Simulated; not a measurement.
# Na4F4, r2SCAN: a self-consistent calculation at fixed positions

Program: an electronic-structure code (development build), plane waves with its own PAW datasets. The cell is strained, with displaced atoms. It was generated, and needn't be a real material.

## Input

Lengths are in Å, energies in eV and positions fractional. Keys for the starting density, mixing and convergence are left out.

```yaml
crystal:
  lattice:
    - [-2.374992, 4.700352, 2.313727]
    - [2.400032, -2.345979, 4.644101]
    - [2.320352, 2.311545, 0.022623]
  atoms:
    - { symbol: Na, position: [0.987525, 0.01353, 0.004514] }
    - { symbol: Na, position: [0.000277, 0.515818, 0.505755] }
    - { symbol: Na, position: [0.521866, 0.764919, 0.772753] }
    - { symbol: Na, position: [0.512279, 0.269103, 0.233207] }
    - { symbol: F, position: [0.259332, 0.402922, 0.866341] }
    - { symbol: F, position: [0.266646, 0.885609, 0.39109] }
    - { symbol: F, position: [0.791662, 0.092952, 0.608089] }
    - { symbol: F, position: [0.749667, 0.643743, 0.102416] }
kpoints:
  mp_grid: { grid: [4, 3, 6], shift: [0.5, 0.0, 0.5] }
magnetization:
  spin_polarized: false
scf:
  occupations: { method: gaussian, width: 0.0352 }
  lower_state_search: "off"
hamiltonian:
  pseudopotentials: { kind: paw }
  xc: r2scan
basis:
  ecutwfc: 500
```

## Result

- Free energy: -9204.9967 eV per cell, -1150.6246 eV per atom (its zero depends on the PAW datasets)
- Energy extrapolated to zero smearing: -9204.9967 eV per cell
- Valence electrons: 64
- k-points at the start of the run: 36
- Spin: not polarised

Electrons near each atom are the smooth valence density's integral over a sphere (radii in Å: Na 1.40, F 0.96). The spheres may overlap, only waves up to 11 Å⁻¹ are summed, and the values aren't ionic charges.

| Atom | Electrons |
|---|---|
| Na 1 | 8.64 |
| Na 2 | 8.38 |
| Na 3 | 8.56 |
| Na 4 | 8.33 |
| F 5 | 6.74 |
| F 6 | 6.73 |
| F 7 | 6.76 |
| F 8 | 6.76 |

Long-wave Fourier components of the smooth valence density, as its integral over the cell times exp(-iG·r), in electrons:

| h k l | d, Å | Re | Im |
|---|---|---|---|
| 0 1 0 | 5.621 | 0.84 | 2.34 |
| 1 0 0 | 5.406 | 0.71 | 2.06 |
| 1 -1 0 | 4.338 | 2.91 | 3.34 |
| 1 1 0 | 3.567 | -0.09 | 1.17 |
| 1 0 1 | 3.139 | -2.39 | 2.81 |
| 0 0 1 | 3.130 | 1.20 | 0.84 |
| 0 1 1 | 2.819 | -3.26 | -0.11 |
| 0 2 0 | 2.811 | 3.53 | 0.55 |
| 1 -1 1 | 2.792 | -0.55 | 1.88 |
| 1 -2 0 | 2.718 | 5.61 | 4.55 |
| 2 0 0 | 2.703 | 5.02 | 2.58 |
| 1 1 1 | 2.692 | 4.33 | -2.05 |
| 0 1 -1 | 2.657 | 4.76 | -0.02 |
| 2 -1 0 | 2.644 | -2.29 | 5.46 |

This state isn't known to be the ground state.
